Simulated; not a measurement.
# Sn3Rh3Tm3, PBE +U: a self-consistent calculation at fixed positions

Program: an electronic-structure code (development build), plane waves with its own PAW datasets. The cell is strained, with displaced atoms. It was generated, and needn't be a real material.

## Input

Lengths are in Å, energies in eV and positions fractional. Keys for the starting density, mixing and convergence are left out.

```yaml
crystal:
  lattice:
    - [3.92745, 6.535117, -0.067463]
    - [-3.995603, 6.574465, -0.316199]
    - [0.121777, -0.108447, 3.834668]
  atoms:
    - { symbol: Sn, position: [0.722576, 0.272299, 0.481967] }
    - { symbol: Sn, position: [0.279022, 0.991651, 0.468849] }
    - { symbol: Sn, position: [0.980735, 0.73704, 0.515613] }
    - { symbol: Rh, position: [0.350687, 0.297517, 0.464573], spin: 1.0 }
    - { symbol: Rh, position: [0.684798, 0.676759, 0.536455], spin: -1.0 }
    - { symbol: Tm, position: [0.425747, 0.585886, 0.983902], spin: 2.0 }
    - { symbol: Tm, position: [0.595765, 0.021754, 0.010858], spin: -2.0 }
    - { symbol: Tm, position: [0.000949, 0.411598, 0.012082], spin: 2.0 }
    - { symbol: Rh, position: [0.01505, 0.018663, 0.988508], spin: -1.0 }
kpoints:
  mp_grid: { grid: [3, 3, 5], shift: [0.5, 0.5, 0.5] }
magnetization:
  spin_polarized: true
scf:
  occupations: { method: fermi_dirac }
hamiltonian:
  pseudopotentials: { kind: paw }
  xc: pbe
  hubbard:
    projectors: all-electron-ortho-atomic
    sites: [{ species: Tm, l: f, u_eff: 5.85 }]
basis:
  ecutwfc: 420
```

## Result

- Free energy: -76019.1452 eV per cell, -8446.5717 eV per atom (its zero depends on the PAW datasets)
- Energy extrapolated to zero smearing: -76019.0034 eV per cell
- Valence electrons: 162
- k-points at the start of the run: 23
- Spin: collinear
- Total spin moment of the cell: about 0.8 μB

Electrons near each atom are the smooth valence density's integral over a sphere (radii in Å: Sn 1.40, Rh 1.40, Tm 1.40). The spheres may overlap, only waves up to 11 Å⁻¹ are summed, and the values aren't ionic charges. The spin moments are the program's own, from other spheres that don't overlap.

| Atom | Electrons | Spin moment, μB |
|---|---|---|
| Sn 1 | 12.35 | 0.00 |
| Sn 2 | 12.38 | 0.00 |
| Sn 3 | 12.35 | 0.00 |
| Rh 4 | 16.34 | -0.01 |
| Rh 5 | 16.29 | 0.00 |
| Tm 6 | 20.94 | 1.06 |
| Tm 7 | 20.86 | -1.75 |
| Tm 8 | 20.85 | 1.49 |
| Rh 9 | 16.22 | 0.00 |

Long-wave Fourier components of the smooth valence density, as its integral over the cell times exp(-iG·r), in electrons:

| h k l | d, Å | Re | Im |
|---|---|---|---|
| 0 1 0 | 6.793 | -1.54 | -5.13 |
| 1 0 0 | 6.749 | -7.08 | 4.05 |
| 1 1 0 | 6.547 | -8.21 | -0.81 |
| 1 -1 0 | 3.955 | 5.19 | 5.52 |
| 1 2 0 | 3.833 | 7.29 | 14.7 |
| 0 0 1 | 3.824 | 11.9 | -1.82 |
| 2 1 0 | 3.809 | -4.93 | -18.9 |
| 0 1 -1 | 3.458 | 9.69 | -0.90 |
| 0 2 0 | 3.397 | 17.5 | -7.99 |
| 1 1 -1 | 3.387 | 8.04 | -5.35 |
| 2 0 0 | 3.374 | 24.7 | 0.53 |
| 1 0 1 | 3.362 | 1.42 | -1.01 |
| 1 0 -1 | 3.293 | 9.04 | -2.59 |
| 2 2 0 | 3.273 | 23.0 | -9.16 |

A later search on this cell and these settings reached a lower state, so the state above isn't the ground state. An open f shell has many self-consistent states, and a run often ends in a higher one.
